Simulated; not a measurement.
# BaGeAg2S4, r2SCAN: a self-consistent calculation at fixed positions

Program: an electronic-structure code (development build), plane waves with its own PAW datasets. The cell is a slab in vacuum. It was generated, and needn't be a real material.

## Input

Lengths are in Å, energies in eV and positions fractional. Keys for the starting density, mixing and convergence are left out.

```yaml
crystal:
  lattice:
    - [6.24411, 0.0, 0.0]
    - [-1.168079, 6.063948, 0.0]
    - [0.0, 0.0, 19.89258223]
  atoms:
    - { symbol: Ba, position: [0.898704, 0.074912, 0.42729495] }
    - { symbol: Ge, position: [0.373393, 0.585089, 0.42780774] }
    - { symbol: Ag, position: [0.395477, 0.050948, 0.54954166] }
    - { symbol: Ag, position: [0.949086, 0.635302, 0.54596162] }
    - { symbol: S, position: [0.214164, 0.42769, 0.52374604] }
    - { symbol: S, position: [0.357103, 0.982266, 0.43070238] }
    - { symbol: S, position: [0.770309, 0.538137, 0.42935433] }
    - { symbol: S, position: [0.748809, 0.932261, 0.57270505] }
kpoints:
  mp_grid: { grid: [3, 3, 1], shift: [0.0, 0.5, 0.0] }
magnetization:
  spin_polarized: false
scf:
  occupations: { method: fermi_dirac }
  lower_state_search: "off"
hamiltonian:
  pseudopotentials: { kind: paw }
  xc: r2scan
efield:
  axis: 3
  dipole_correction: true
basis:
  ecutwfc: 500
```

## Result

- Free energy: -29101.4179 eV per cell, -3637.6772 eV per atom (its zero depends on the PAW datasets)
- Energy extrapolated to zero smearing: -29101.3464 eV per cell
- Valence electrons: 86
- k-points at the start of the run: 5
- Spin: not polarised

Electrons near each atom are the smooth valence density's integral over a sphere (radii in Å: Ba 1.40, Ge 1.40, Ag 1.40, S 1.32). The spheres may overlap, only waves up to 11 Å⁻¹ are summed, and the values aren't ionic charges.

| Atom | Electrons |
|---|---|
| Ba 1 | 7.34 |
| Ge 2 | 12.70 |
| Ag 3 | 17.95 |
| Ag 4 | 18.06 |
| S 5 | 5.35 |
| S 6 | 5.31 |
| S 7 | 5.21 |
| S 8 | 5.20 |

Long-wave Fourier components of the smooth valence density, as its integral over the cell times exp(-iG·r), in electrons:

| h k l | d, Å | Re | Im |
|---|---|---|---|
| 0 0 1 | 19.893 | -78.9 | -0.70 |
| 0 0 2 | 9.946 | 59.6 | -0.47 |
| 0 0 3 | 6.631 | -33.8 | 4.34 |
| 1 0 0 | 6.131 | -1.68 | -8.30 |
| 0 1 0 | 6.064 | 0.84 | 12.2 |
| 1 0 1 | 5.859 | -0.27 | 11.1 |
| 1 0 -1 | 5.859 | 2.68 | 5.16 |
| 0 1 1 | 5.800 | -0.98 | -6.11 |
| 0 1 -1 | 5.800 | -0.02 | -16.1 |
| 1 0 2 | 5.219 | 2.42 | -12.9 |
| 1 0 -2 | 5.219 | -2.22 | -2.08 |
| 0 1 2 | 5.178 | 0.60 | -0.57 |
| 0 1 -2 | 5.178 | -1.27 | 17.1 |
| 0 0 4 | 4.973 | 8.08 | -10.3 |

This state isn't known to be the ground state.
